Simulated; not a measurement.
# La2In2Pd4, a composed functional: a self-consistent calculation at fixed positions

Program: an electronic-structure code (development build), plane waves with its own PAW datasets. The cell is strained, with displaced atoms. It was generated, and needn't be a real material.

## Input

Lengths are in Å, energies in eV and positions fractional. Keys for the starting density, mixing and convergence are left out.

```yaml
crystal:
  lattice:
    - [2.440404, 4.194911, 0.017704]
    - [-2.359588, 4.148253, -0.010707]
    - [0.057219, 0.008136, 9.567606]
  atoms:
    - { symbol: La, position: [0.398621, 0.307103, 0.239853] }
    - { symbol: La, position: [0.671981, 0.73091, 0.760975] }
    - { symbol: In, position: [0.957692, 0.032286, 0.997174] }
    - { symbol: In, position: [0.956656, 0.036431, 0.481139] }
    - { symbol: Pd, position: [0.273285, 0.389969, 0.581646] }
    - { symbol: Pd, position: [0.658843, 0.645164, 0.064898] }
    - { symbol: Pd, position: [0.354425, 0.350604, 0.93488] }
    - { symbol: Pd, position: [0.73786, 0.619878, 0.373728] }
kpoints:
  mp_grid: { grid: [3, 3, 1], shift: [0, 0, 0] }
magnetization:
  spin_polarized: false
scf:
  occupations: { method: fermi_dirac }
hamiltonian:
  pseudopotentials: { kind: paw }
  xc:
    exchange: pbe
    correlation: pbe
    exx: { coeff: 0.491, omega: 0.158 }
basis:
  ecutwfc: 420
```

## Result

The hybrid ran on the mesh above. Its free energy and density were then corrected to a 4×4×2 mesh, by adding the change that a PBE run showed between the two meshes.

- Free energy: -51647.4468 eV per cell, -6455.9308 eV per atom (its zero depends on the PAW datasets)
- Valence electrons: 120
- k-points at the start of the run: 5
- Spin: not polarised

Electrons near each atom are the smooth valence density's integral over a sphere (radii in Å: La 1.40, In 1.40, Pd 1.40). The spheres may overlap, only waves up to 11 Å⁻¹ are summed, and the values aren't ionic charges.

| Atom | Electrons |
|---|---|
| La 1 | 8.10 |
| La 2 | 8.04 |
| In 3 | 11.55 |
| In 4 | 11.43 |
| Pd 5 | 17.30 |
| Pd 6 | 17.44 |
| Pd 7 | 17.43 |
| Pd 8 | 17.37 |

Long-wave Fourier components of the smooth valence density, as the integral over the cell of the density times exp(-iG·r), in electrons:

| h k l | d, Å | Re | Im |
|---|---|---|---|
| 0 0 1 | 9.567 | 5.92 | -5.05 |
| 0 0 2 | 4.784 | 34.8 | 5.04 |
| 1 0 0 | 4.195 | -9.15 | 7.66 |
| 1 1 0 | 4.171 | -12.8 | 4.73 |
| 0 1 0 | 4.125 | -23.0 | -3.35 |
| 1 0 1 | 3.858 | 4.95 | 3.30 |
| 1 0 -1 | 3.826 | -30.0 | 2.62 |
| 1 1 1 | 3.825 | -11.1 | -3.21 |
| 1 1 -1 | 3.821 | 19.5 | -1.24 |
| 0 1 -1 | 3.801 | -7.81 | -1.37 |
| 0 1 1 | 3.775 | 9.95 | 3.57 |
| 0 0 3 | 3.189 | 15.7 | 1.60 |
| 1 0 2 | 3.172 | 0.36 | -0.93 |
| 1 1 2 | 3.146 | 14.1 | 4.92 |

This state isn't known to be the ground state.
